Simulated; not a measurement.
# Zn2, PBE: a self-consistent calculation at fixed positions

Program: an electronic-structure code (development build), plane waves with its own PAW datasets. The cell matches entry 9012435 of the Crystallography Open Database, at 1.029 times its volume per atom.

## Input

Lengths are in Å, energies in eV and positions fractional. Keys for the starting density, mixing and convergence are left out.

```yaml
crystal:
  lattice:
    - [2.685137, 0.0, 0.0]
    - [-1.342569, 2.325399, 0.0]
    - [0.0, 0.0, 4.984578]
  atoms:
    - { symbol: Zn, position: [0.33333, 0.66667, 0.25] }
    - { symbol: Zn, position: [0.66666, 0.33333, 0.75] }
kpoints:
  mp_grid: { grid: [8, 8, 4], shift: [0.0, 0.0, 0.0] }
magnetization:
  spin_polarized: false
scf:
  occupations: { method: fermi_dirac }
  lower_state_search: "off"
hamiltonian:
  pseudopotentials: { kind: paw }
  xc: pbe
basis:
  ecutwfc: 420
```

## Result

- Free energy: -6638.0385 eV per cell, -3319.0193 eV per atom (its zero depends on the PAW datasets)
- Energy extrapolated to zero smearing: -6638.0300 eV per cell
- Valence electrons: 24
- k-points at the start of the run: 30
- Spin: not polarised

Electrons near each atom are the smooth valence density's integral over a sphere (radii in Å: Zn 1.40). The spheres may overlap, only waves up to 11 Å⁻¹ are summed, and the values aren't ionic charges.

| Atom | Electrons |
|---|---|
| Zn 1 | 11.24 |
| Zn 2 | 11.24 |

Long-wave Fourier components of the smooth valence density, as its integral over the cell times exp(-iG·r), in electrons:

| h k l | d, Å | Re | Im |
|---|---|---|---|
| 0 0 2 | 2.492 | -15.1 | 0.00 |
| 0 1 0 | 2.325 | -7.12 | 0.00 |
| 1 0 0 | 2.325 | -7.12 | 0.00 |
| 1 -1 0 | 2.325 | -7.12 | 0.00 |
| 0 1 1 | 2.107 | 11.4 | 0.00 |
| 0 1 -1 | 2.107 | -11.4 | 0.00 |
| 1 0 1 | 2.107 | -11.4 | 0.00 |
| 1 0 -1 | 2.107 | 11.4 | 0.00 |
| 1 -1 1 | 2.107 | 11.4 | 0.00 |
| 1 -1 -1 | 2.107 | -11.4 | 0.00 |
| 0 1 2 | 1.700 | 5.52 | 0.00 |
| 0 1 -2 | 1.700 | 5.52 | 0.00 |
| 1 0 2 | 1.700 | 5.52 | 0.00 |
| 1 0 -2 | 1.700 | 5.52 | 0.00 |

This state isn't known to be the ground state.
